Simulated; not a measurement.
# Re6Pt2, PBE: a self-consistent calculation at fixed positions

Program: an electronic-structure code (development build), plane waves with its own PAW datasets. The cell is a known structure type with other elements put in, then strained and with its atoms displaced. It was generated, and needn't be a real material.

## Input

Lengths are in Å, energies in eV and positions fractional. Keys for the starting density, mixing and convergence are left out.

```yaml
crystal:
  lattice:
    - [5.071171, 0.051598, 0.033783]
    - [0.051598, 4.807337, 0.061904]
    - [0.033783, 0.061904, 4.938669]
  atoms:
    - { symbol: Re, position: [0.237701, 0.961535, 0.504092] }
    - { symbol: Re, position: [0.489528, 0.727529, 0.997151] }
    - { symbol: Re, position: [0.744988, 0.99942, 0.489636] }
    - { symbol: Re, position: [0.482922, 0.215673, 0.992909] }
    - { symbol: Re, position: [0.980646, 0.503142, 0.747635] }
    - { symbol: Re, position: [0.992802, 0.504765, 0.234915] }
    - { symbol: Pt, position: [0.978728, 0.981126, 0.005459] }
    - { symbol: Pt, position: [0.507507, 0.51362, 0.477158] }
kpoints:
  mp_grid: { grid: [4, 4, 4], shift: [0.0, 0.0, 0.5] }
magnetization:
  spin_polarized: false
scf:
  occupations: { method: fermi_dirac }
  lower_state_search: "off"
hamiltonian:
  pseudopotentials: { kind: paw }
  xc: pbe
basis:
  ecutwfc: 420
```

## Result

- Free energy: -90252.2306 eV per cell, -11281.5288 eV per atom (its zero depends on the PAW datasets)
- Energy extrapolated to zero smearing: -90252.1368 eV per cell
- Valence electrons: 126
- k-points at the start of the run: 32
- Spin: not polarised

Electrons near each atom are the smooth valence density's integral over a sphere (radii in Å: Re 1.40, Pt 1.40). The spheres may overlap, only waves up to 11 Å⁻¹ are summed, and the values aren't ionic charges.

| Atom | Electrons |
|---|---|
| Re 1 | 13.84 |
| Re 2 | 14.04 |
| Re 3 | 13.86 |
| Re 4 | 13.90 |
| Re 5 | 13.87 |
| Re 6 | 13.94 |
| Pt 7 | 17.47 |
| Pt 8 | 17.44 |

Long-wave Fourier components of the smooth valence density, as its integral over the cell times exp(-iG·r), in electrons:

| h k l | d, Å | Re | Im |
|---|---|---|---|
| 1 0 0 | 5.070 | 0.41 | 2.64 |
| 0 0 1 | 4.937 | 1.09 | -2.29 |
| 0 1 0 | 4.805 | 0.49 | 6.56 |
| 1 0 1 | 3.561 | 6.04 | 0.19 |
| 1 1 0 | 3.524 | 6.70 | 0.53 |
| 1 0 -1 | 3.514 | 5.34 | -1.34 |
| 0 1 1 | 3.488 | 5.96 | -0.76 |
| 1 -1 0 | 3.452 | 3.51 | -1.23 |
| 0 1 -1 | 3.401 | 4.99 | -2.67 |
| 1 1 1 | 2.907 | -2.83 | 1.52 |
| 1 -1 -1 | 2.841 | -0.80 | 1.54 |
| 1 1 -1 | 2.832 | -4.86 | 5.08 |
| 1 -1 1 | 2.817 | 2.14 | -2.16 |
| 2 0 0 | 2.535 | 30.8 | 4.62 |

This state isn't known to be the ground state.
